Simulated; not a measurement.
# Zn8Sb8, a composed functional: a self-consistent calculation at fixed positions

Program: an electronic-structure code (development build), plane waves with its own PAW datasets. The cell is a known structure type with other elements put in, at an estimated volume, with no exact symmetry. It was generated, and needn't be a real material.

## Input

Lengths are in Å, energies in eV and positions fractional. Keys for the starting density, mixing and convergence are left out.

```yaml
crystal:
  lattice:
    - [6.40554324, 0.0339279, 0.1400689]
    - [0.04223783, 7.82751892, -0.1981483]
    - [0.18280156, -0.20772135, 8.24884149]
  atoms:
    - { symbol: Zn, position: [0.449549, 0.150648, 0.854952] }
    - { symbol: Zn, position: [0.05586, 0.874251, 0.362275] }
    - { symbol: Zn, position: [0.939039, 0.411223, 0.114683] }
    - { symbol: Zn, position: [0.607674, 0.63169, 0.633158] }
    - { symbol: Zn, position: [0.555431, 0.883228, 0.126025] }
    - { symbol: Zn, position: [0.991175, 0.152445, 0.628347] }
    - { symbol: Zn, position: [0.061388, 0.618323, 0.881739] }
    - { symbol: Zn, position: [0.471418, 0.337746, 0.383811] }
    - { symbol: Sb, position: [0.123894, 0.071029, 0.111884] }
    - { symbol: Sb, position: [0.34262, 0.891247, 0.641995] }
    - { symbol: Sb, position: [0.671354, 0.390955, 0.892666] }
    - { symbol: Sb, position: [0.898608, 0.58629, 0.402093] }
    - { symbol: Sb, position: [0.882852, 0.888735, 0.872826] }
    - { symbol: Sb, position: [0.679503, 0.05744, 0.369657] }
    - { symbol: Sb, position: [0.381744, 0.560566, 0.122635] }
    - { symbol: Sb, position: [0.116419, 0.432983, 0.603372] }
kpoints:
  mp_grid: { grid: [3, 3, 3], shift: [0.5, 0.0, 0.5] }
magnetization:
  spin_polarized: false
scf:
  occupations: { method: cold, width: 0.0619 }
  lower_state_search: "off"
hamiltonian:
  pseudopotentials: { kind: paw }
  xc: { exchange: { pbe: 0.13, rpw86: 0.87 }, correlation: pbe }
basis:
  ecutwfc: 420
```

## Result

- Free energy: -78981.1047 eV per cell, -4936.3190 eV per atom (its zero depends on the PAW datasets)
- Energy extrapolated to zero smearing: -78981.1047 eV per cell
- Valence electrons: 216
- k-points at the start of the run: 14
- Spin: not polarised

Electrons near each atom are the smooth valence density's integral over a sphere (radii in Å: Zn 1.40, Sb 1.40). The spheres may overlap, only waves up to 11 Å⁻¹ are summed, and the values aren't ionic charges.

| Atom | Electrons |
|---|---|
| Zn 1 | 11.23 |
| Zn 2 | 11.25 |
| Zn 3 | 11.23 |
| Zn 4 | 11.13 |
| Zn 5 | 11.16 |
| Zn 6 | 11.21 |
| Zn 7 | 11.34 |
| Zn 8 | 11.08 |
| Sb 9 | 13.09 |
| Sb 10 | 13.05 |
| Sb 11 | 13.24 |
| Sb 12 | 13.32 |
| Sb 13 | 13.15 |
| Sb 14 | 13.16 |
| Sb 15 | 13.06 |
| Sb 16 | 13.33 |

Long-wave Fourier components of the smooth valence density, as its integral over the cell times exp(-iG·r), in electrons:

| h k l | d, Å | Re | Im |
|---|---|---|---|
| 0 0 1 | 8.235 | 1.04 | 2.48 |
| 0 1 0 | 7.820 | -3.22 | 2.17 |
| 1 0 0 | 6.401 | 12.0 | 4.22 |
| 0 1 -1 | 5.820 | 0.08 | 1.97 |
| 0 1 1 | 5.532 | -0.37 | -4.16 |
| 1 0 1 | 5.166 | -2.20 | 2.68 |
| 1 1 0 | 4.983 | -3.34 | 1.66 |
| 1 0 -1 | 4.948 | -6.71 | -1.52 |
| 1 -1 0 | 4.923 | -4.26 | -9.06 |
| 1 -1 1 | 4.354 | 6.15 | -4.90 |
| 1 1 1 | 4.268 | 13.8 | -3.16 |
| 1 1 -1 | 4.259 | -3.13 | 4.37 |
| 0 0 2 | 4.117 | 5.57 | -0.51 |
| 1 -1 -1 | 4.108 | -5.48 | -1.45 |

This state isn't known to be the ground state.
